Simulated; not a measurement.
# Pd3Sr3Pb3, r2SCAN: a self-consistent calculation at fixed positions

Program: an electronic-structure code (development build), plane waves with its own PAW datasets. The cell is a known structure type with other elements put in, then strained and with its atoms displaced. It was generated, and needn't be a real material.

## Input

Lengths are in Å, energies in eV and positions fractional. Keys for the starting density, mixing and convergence are left out.

```yaml
crystal:
  lattice:
    - [8.061902, 0.021655, 0.021322]
    - [-4.012198, 6.95718, -0.008337]
    - [0.010554, 0.001328, 3.990127]
  atoms:
    - { symbol: Pd, position: [0.331516, 0.631104, 0.981915] }
    - { symbol: Pd, position: [0.720635, 0.329135, 0.032455] }
    - { symbol: Sr, position: [0.583802, 0.980495, 0.506224] }
    - { symbol: Sr, position: [0.39525, 0.416841, 0.477739] }
    - { symbol: Sr, position: [0.987084, 0.605662, 0.530854] }
    - { symbol: Pb, position: [0.252113, 0.017129, 0.937568] }
    - { symbol: Pb, position: [0.740728, 0.769716, 0.00149] }
    - { symbol: Pb, position: [0.014496, 0.253123, 0.03592] }
    - { symbol: Pd, position: [0.978353, 0.030912, 0.474521] }
kpoints:
  mp_grid: { grid: [3, 3, 5], shift: [0.5, 0.5, 0.0] }
magnetization:
  spin_polarized: false
scf:
  occupations: { method: cold, width: 0.14 }
  lower_state_search: "off"
hamiltonian:
  pseudopotentials: { kind: paw }
  xc: r2scan
basis:
  ecutwfc: 500
```

## Result

- Free energy: -67389.5095 eV per cell, -7487.7233 eV per atom (its zero depends on the PAW datasets)
- Energy extrapolated to zero smearing: -67389.5088 eV per cell
- Valence electrons: 126
- k-points at the start of the run: 23
- Spin: not polarised

Electrons near each atom are the smooth valence density's integral over a sphere (radii in Å: Pd 1.40, Sr 1.40, Pb 1.40). The spheres may overlap, only waves up to 11 Å⁻¹ are summed, and the values aren't ionic charges.

| Atom | Electrons |
|---|---|
| Pd 1 | 17.37 |
| Pd 2 | 17.30 |
| Sr 3 | 8.11 |
| Sr 4 | 8.15 |
| Sr 5 | 8.09 |
| Pb 6 | 12.09 |
| Pb 7 | 12.18 |
| Pb 8 | 12.33 |
| Pd 9 | 17.56 |

Long-wave Fourier components of the smooth valence density, as its integral over the cell times exp(-iG·r), in electrons:

| h k l | d, Å | Re | Im |
|---|---|---|---|
| 1 0 0 | 6.995 | 11.1 | 2.75 |
| 0 1 0 | 6.968 | 5.01 | -5.02 |
| 1 -1 0 | 6.962 | 7.29 | 13.4 |
| 1 1 0 | 4.034 | 20.8 | -8.88 |
| 2 -1 0 | 4.031 | 20.6 | -2.21 |
| 1 -2 0 | 4.016 | 24.0 | -9.74 |
| 0 0 1 | 3.990 | 23.6 | -1.48 |
| 2 0 0 | 3.497 | -5.87 | 9.06 |
| 0 2 0 | 3.484 | 4.53 | -5.63 |
| 2 -2 0 | 3.481 | 0.41 | 17.5 |
| 1 0 1 | 3.473 | -3.32 | -3.29 |
| 1 -1 1 | 3.468 | -9.79 | -0.27 |
| 0 1 1 | 3.463 | -21.6 | 0.41 |
| 0 1 -1 | 3.462 | -8.90 | -2.68 |

This state isn't known to be the ground state.
